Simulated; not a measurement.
# Sr2Ag2As2, r2SCAN: a self-consistent calculation at fixed positions

Program: an electronic-structure code (development build), plane waves with its own PAW datasets. The cell is strained, with displaced atoms. It was generated, and needn't be a real material.

## Input

Lengths are in Å, energies in eV and positions fractional. Keys for the starting density, mixing and convergence are left out.

```yaml
crystal:
  lattice:
    - [4.590353, 0.051831, -0.002149]
    - [-2.250289, 4.001239, 0.058189]
    - [-0.003934, 0.120732, 8.271436]
  atoms:
    - { symbol: Sr, position: [0.033727, 0.958661, 0.991442] }
    - { symbol: Sr, position: [0.98703, 0.951493, 0.511822] }
    - { symbol: Ag, position: [0.367722, 0.662266, 0.737453] }
    - { symbol: Ag, position: [0.684942, 0.313217, 0.262457] }
    - { symbol: As, position: [0.366649, 0.677834, 0.263314] }
    - { symbol: As, position: [0.698739, 0.334733, 0.774608] }
kpoints:
  mp_grid: { grid: [5, 5, 2], shift: [0.5, 0.5, 0.5] }
magnetization:
  spin_polarized: false
scf:
  occupations: { method: fermi_dirac }
  lower_state_search: "off"
hamiltonian:
  pseudopotentials: { kind: paw }
  xc: r2scan
basis:
  ecutwfc: 500
```

## Result

- Free energy: -32052.5517 eV per cell, -5342.0920 eV per atom (its zero depends on the PAW datasets)
- Energy extrapolated to zero smearing: -32052.5513 eV per cell
- Valence electrons: 88
- k-points at the start of the run: 25
- Spin: not polarised

Electrons near each atom are the smooth valence density's integral over a sphere (radii in Å: Sr 1.40, Ag 1.40, As 1.40). The spheres may overlap, only waves up to 11 Å⁻¹ are summed, and the values aren't ionic charges.

| Atom | Electrons |
|---|---|
| Sr 1 | 8.01 |
| Sr 2 | 8.01 |
| Ag 3 | 18.14 |
| Ag 4 | 18.12 |
| As 5 | 14.10 |
| As 6 | 14.13 |

Long-wave Fourier components of the smooth valence density, as the integral over the cell of the density times exp(-iG·r), in electrons:

| h k l | d, Å | Re | Im |
|---|---|---|---|
| 0 0 1 | 8.269 | -1.80 | 0.96 |
| 0 0 2 | 4.134 | -40.8 | 5.41 |
| 1 0 0 | 4.026 | -15.7 | 4.37 |
| 0 1 0 | 4.025 | -13.2 | 2.83 |
| 1 -1 0 | 3.949 | -15.4 | 1.50 |
| 0 1 1 | 3.661 | -4.96 | -4.55 |
| 1 0 1 | 3.639 | 5.67 | 1.35 |
| 1 0 -1 | 3.601 | -3.30 | -0.25 |
| 1 -1 -1 | 3.585 | 4.50 | -7.20 |
| 0 1 -1 | 3.579 | 6.14 | -0.54 |
| 1 -1 1 | 3.542 | -4.84 | -0.32 |
| 0 1 2 | 2.926 | 33.4 | 0.53 |
| 1 0 2 | 2.904 | 26.5 | -6.16 |
| 1 -1 -2 | 2.878 | 25.5 | -4.16 |

This state isn't known to be the ground state.
